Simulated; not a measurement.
# Y2Ru4Ge4, PBE: a self-consistent calculation at fixed positions

Program: an electronic-structure code (development build), plane waves with its own PAW datasets. The cell is strained, with displaced atoms. It was generated, and needn't be a real material.

## Input

Lengths are in Å, energies in eV and positions fractional. Keys for the starting density, mixing and convergence are left out.

```yaml
crystal:
  lattice:
    - [-2.067714, 6.231293, 4.834866]
    - [4.159065, 0.005748, 0.002746]
    - [2.07921, 2.078441, -4.831658]
  atoms:
    - { symbol: "Y", position: [0.001009, 0.976613, 0.983842] }
    - { symbol: "Y", position: [0.485156, 0.93551, 0.510386] }
    - { symbol: Ru, position: [0.389272, 0.23842, 0.901309] }
    - { symbol: Ru, position: [0.911318, 0.246713, 0.411331] }
    - { symbol: Ru, position: [0.126579, 0.763639, 0.583917] }
    - { symbol: Ru, position: [0.619009, 0.812285, 0.110649] }
    - { symbol: Ge, position: [0.191703, 0.338357, 0.414705] }
    - { symbol: Ge, position: [0.687632, 0.389269, 0.951731] }
    - { symbol: Ge, position: [0.351875, 0.650626, 0.039813] }
    - { symbol: Ge, position: [0.823665, 0.686977, 0.542877] }
kpoints:
  mp_grid: { grid: [3, 5, 4], shift: [0.5, 0.0, 0.5] }
magnetization:
  spin_polarized: false
scf:
  occupations: { method: fermi_dirac }
  lower_state_search: "off"
hamiltonian:
  pseudopotentials: { kind: paw }
  xc: pbe
basis:
  ecutwfc: 420
```

## Result

- Free energy: -48393.9764 eV per cell, -4839.3976 eV per atom (its zero depends on the PAW datasets)
- Energy extrapolated to zero smearing: -48393.8934 eV per cell
- Valence electrons: 142
- k-points at the start of the run: 30
- Spin: not polarised

Electrons near each atom are the smooth valence density's integral over a sphere (radii in Å: Y 1.40, Ru 1.40, Ge 1.40). The spheres may overlap, only waves up to 11 Å⁻¹ are summed, and the values aren't ionic charges.

| Atom | Electrons |
|---|---|
| Y 1 | 8.88 |
| Y 2 | 8.94 |
| Ru 3 | 15.69 |
| Ru 4 | 15.71 |
| Ru 5 | 15.59 |
| Ru 6 | 15.90 |
| Ge 7 | 13.85 |
| Ge 8 | 13.69 |
| Ge 9 | 14.29 |
| Ge 10 | 13.81 |

Long-wave Fourier components of the smooth valence density, as its integral over the cell times exp(-iG·r), in electrons:

| h k l | d, Å | Re | Im |
|---|---|---|---|
| 1 0 0 | 7.637 | -1.53 | -2.03 |
| 0 0 1 | 5.091 | -0.58 | -2.10 |
| 1 0 -1 | 4.834 | -42.0 | 4.46 |
| 0 1 0 | 3.822 | -5.39 | 5.42 |
| 1 -1 -1 | 3.819 | -20.3 | -1.95 |
| 2 0 0 | 3.818 | -4.44 | 4.01 |
| 1 0 1 | 3.816 | -30.6 | 2.15 |
| 0 1 1 | 3.655 | -3.43 | -2.76 |
| 1 -1 0 | 3.649 | 4.70 | 3.99 |
| 2 0 -1 | 3.507 | 4.98 | 1.14 |
| 1 1 0 | 3.226 | -3.26 | -3.21 |
| 2 -1 -1 | 3.217 | 7.22 | -5.95 |
| 1 1 1 | 2.943 | 9.60 | 6.02 |
| 2 -1 0 | 2.935 | 11.4 | -2.72 |

This state isn't known to be the ground state.
